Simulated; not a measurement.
# HS2Tl, r2SCAN: a self-consistent calculation at fixed positions

Program: an electronic-structure code (development build), plane waves with its own PAW datasets. The cell is a known structure type with other elements put in, then strained and with its atoms displaced. It was generated, and needn't be a real material.

## Input

Lengths are in Å, energies in eV and positions fractional. Keys for the starting density, mixing and convergence are left out.

```yaml
crystal:
  lattice:
    - [1.849565, 3.173392, -0.010646]
    - [-1.736757, 3.108262, 0.002588]
    - [-1.799392, 1.005575, 6.839368]
  atoms:
    - { symbol: H, position: [0.973495, 0.000906, 0.005055] }
    - { symbol: S, position: [0.257024, 0.492791, 0.809296] }
    - { symbol: S, position: [0.747198, 0.528111, 0.203522] }
    - { symbol: Tl, position: [0.482069, 0.003816, 0.505596] }
kpoints:
  mp_grid: { grid: [6, 6, 3], shift: [0.5, 0.0, 0.5] }
magnetization:
  spin_polarized: false
scf:
  occupations: { method: fermi_dirac, width: 0.0158 }
  lower_state_search: "off"
hamiltonian:
  pseudopotentials: { kind: paw }
  xc: r2scan
basis:
  ecutwfc: 500
```

## Result

- Free energy: -13283.1162 eV per cell, -3320.7791 eV per atom (its zero depends on the PAW datasets)
- Energy extrapolated to zero smearing: -13283.1145 eV per cell
- Valence electrons: 26
- k-points at the start of the run: 54
- Spin: not polarised

Electrons near each atom are the smooth valence density's integral over a sphere (radii in Å: H 0.66, S 1.32, Tl 1.40). The spheres may overlap, only waves up to 11 Å⁻¹ are summed, and the values aren't ionic charges.

| Atom | Electrons |
|---|---|
| H 1 | 0.37 |
| S 2 | 4.99 |
| S 3 | 4.99 |
| Tl 4 | 11.14 |

Long-wave Fourier components of the smooth valence density, as its integral over the cell times exp(-iG·r), in electrons:

| h k l | d, Å | Re | Im |
|---|---|---|---|
| 0 0 1 | 6.834 | -6.97 | 0.23 |
| 0 0 2 | 3.417 | 3.31 | -0.18 |
| 1 0 0 | 3.122 | -6.76 | -0.71 |
| 1 1 0 | 3.104 | -7.00 | -0.51 |
| 0 1 1 | 3.034 | -7.58 | 0.52 |
| 1 0 -1 | 3.028 | 2.47 | 1.00 |
| 1 1 1 | 3.000 | 2.50 | 1.04 |
| 0 1 0 | 2.933 | 2.39 | 0.16 |
| 1 0 1 | 2.682 | 10.3 | 0.33 |
| 1 1 -1 | 2.680 | 10.2 | 0.70 |
| 0 1 2 | 2.637 | 9.72 | -1.08 |
| 1 0 -2 | 2.514 | -7.08 | -1.04 |
| 1 1 2 | 2.490 | -6.90 | 0.25 |
| 0 1 -1 | 2.449 | -6.32 | -0.01 |

This state isn't known to be the ground state.
